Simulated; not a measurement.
# Cl8Ga2, r2SCAN: a self-consistent calculation at fixed positions

Program: an electronic-structure code (development build), plane waves with its own PAW datasets. The cell is a known structure type with other elements put in, then strained and with its atoms displaced. It was generated, and needn't be a real material.

## Input

Lengths are in Å, energies in eV and positions fractional. Keys for the starting density, mixing and convergence are left out.

```yaml
crystal:
  lattice:
    - [-3.829814, 4.06003, 3.469942]
    - [3.91529, -3.974755, 3.470164]
    - [4.025885, 4.170826, -3.375375]
  atoms:
    - { symbol: Cl, position: [0.363572, 0.809137, 0.563803] }
    - { symbol: Cl, position: [0.791281, 0.746004, 0.43283] }
    - { symbol: Cl, position: [0.747499, 0.785452, 0.947335] }
    - { symbol: Cl, position: [0.81682, 0.366531, 0.050143] }
    - { symbol: Cl, position: [0.639391, 0.233282, 0.459497] }
    - { symbol: Cl, position: [0.187357, 0.631375, 0.934299] }
    - { symbol: Cl, position: [0.256652, 0.211657, 0.049544] }
    - { symbol: Cl, position: [0.202554, 0.270628, 0.574788] }
    - { symbol: Ga, position: [0.125227, 0.886737, 0.251299] }
    - { symbol: Ga, position: [0.881983, 0.149066, 0.767316] }
kpoints:
  mp_grid: { grid: [4, 4, 3], shift: [0.5, 0.5, 0.5] }
magnetization:
  spin_polarized: false
scf:
  occupations: { method: fermi_dirac, width: 0.0206 }
  lower_state_search: "off"
hamiltonian:
  pseudopotentials: { kind: paw }
  xc: r2scan
total_charge: -1
basis:
  ecutwfc: 500
```

## Result

- Free energy: -16250.5892 eV per cell, -1625.0589 eV per atom (its zero depends on the PAW datasets)
- Energy extrapolated to zero smearing: -16250.5788 eV per cell
- Valence electrons: 83
- k-points at the start of the run: 24
- Spin: not polarised

Electrons near each atom are the smooth valence density's integral over a sphere (radii in Å: Cl 1.28, Ga 1.40). The spheres may overlap, only waves up to 11 Å⁻¹ are summed, and the values aren't ionic charges.

| Atom | Electrons |
|---|---|
| Cl 1 | 6.14 |
| Cl 2 | 6.15 |
| Cl 3 | 6.19 |
| Cl 4 | 6.24 |
| Cl 5 | 6.14 |
| Cl 6 | 6.20 |
| Cl 7 | 6.19 |
| Cl 8 | 6.18 |
| Ga 9 | 11.55 |
| Ga 10 | 11.69 |

Long-wave Fourier components of the smooth valence density, as its integral over the cell times exp(-iG·r), in electrons:

| h k l | d, Å | Re | Im |
|---|---|---|---|
| 0 0 1 | 5.851 | 1.58 | 1.64 |
| 1 -1 0 | 5.576 | 0.47 | -0.56 |
| 1 0 0 | 5.363 | 15.9 | -0.29 |
| 0 1 0 | 5.284 | 11.7 | -2.03 |
| 0 1 -1 | 5.243 | -16.6 | 1.06 |
| 1 0 -1 | 5.162 | 16.3 | 0.39 |
| 1 -1 1 | 4.111 | -24.4 | -1.13 |
| 1 -1 -1 | 3.966 | 24.4 | 4.38 |
| 1 1 -1 | 3.469 | -1.70 | 0.20 |
| 1 0 1 | 3.325 | -1.28 | 0.68 |
| 0 1 1 | 3.267 | 6.23 | -2.29 |
| 0 1 -2 | 3.238 | -5.56 | -0.16 |
| 2 -1 0 | 3.194 | -4.22 | 0.42 |
| 1 0 -2 | 3.183 | -3.23 | -0.61 |

This state isn't known to be the ground state.
